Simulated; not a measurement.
# Hg2Eu2, r2SCAN +U: a self-consistent calculation at fixed positions

Program: an electronic-structure code (development build), plane waves with its own PAW datasets. The cell matches entry 1524578 of the Crystallography Open Database, at 1.049 times its volume per atom.

## Input

Lengths are in Å, energies in eV and positions fractional. Keys for the starting density, mixing and convergence are left out.

```yaml
crystal:
  lattice:
    - [3.94260222, 0.0, 0.0]
    - [0.0, 3.94260222, 0.0]
    - [0.0, 0.0, 7.88520444]
  atoms:
    - { symbol: Hg, position: [0.5, 0.5, 0.25] }
    - { symbol: Hg, position: [0.5, 0.5, 0.75] }
    - { symbol: Eu, position: [0.0, 0.0, 0.0] }
    - { symbol: Eu, position: [0.0, 0.0, 0.5] }
kpoints:
  mp_grid: { grid: [5, 5, 3], shift: [0.5, 0.5, 0.5] }
magnetization:
  spin_polarized: true
scf:
  occupations: { method: cold, width: 0.1801 }
hamiltonian:
  pseudopotentials: { kind: paw }
  xc: r2scan
  hubbard:
    projectors: all-electron-ortho-atomic
    sites: [{ species: Eu, l: f, u_eff: 2.98 }]
basis:
  ecutwfc: 500
```

## Result

- Free energy: -45218.1739 eV per cell, -11304.5435 eV per atom (its zero depends on the PAW datasets)
- Energy extrapolated to zero smearing: -45218.1751 eV per cell
- Valence electrons: 74
- k-points at the start of the run: 38 (the crystal's symmetry wasn't imposed)
- Spin: collinear
- Total spin moment of the cell: about 14.9 μB

Electrons near each atom are the smooth valence density's integral over a sphere (radii in Å: Hg 1.40, Eu 1.40). The spheres may overlap, only waves up to 11 Å⁻¹ are summed, and the values aren't ionic charges. The spin moments are the program's own, from other spheres that don't overlap.

| Atom | Electrons | Spin moment, μB |
|---|---|---|
| Hg 1 | 18.61 | 0.09 |
| Hg 2 | 18.61 | 0.09 |
| Eu 3 | 14.82 | 7.04 |
| Eu 4 | 14.82 | 7.04 |

Long-wave Fourier components of the smooth valence density, as its integral over the cell times exp(-iG·r), in electrons:

| h k l | d, Å | Re | Im |
|---|---|---|---|
| 0 0 2 | 3.943 | -6.43 | 0.00 |
| 0 1 0 | 3.943 | -6.46 | 0.00 |
| 1 0 0 | 3.943 | -6.46 | 0.00 |
| 0 1 2 | 2.788 | 41.7 | 0.00 |
| 0 1 -2 | 2.788 | 41.7 | 0.00 |
| 1 0 2 | 2.788 | 41.7 | 0.00 |
| 1 0 -2 | 2.788 | 41.7 | 0.00 |
| 1 1 0 | 2.788 | 41.7 | 0.00 |
| 1 -1 0 | 2.788 | 41.7 | 0.00 |
| 1 1 2 | 2.276 | -3.74 | 0.00 |
| 1 1 -2 | 2.276 | -3.74 | 0.00 |
| 1 -1 2 | 2.276 | -3.74 | 0.00 |
| 1 -1 -2 | 2.276 | -3.74 | 0.00 |
| 0 0 4 | 1.971 | 27.0 | 0.00 |

This state isn't known to be the ground state.
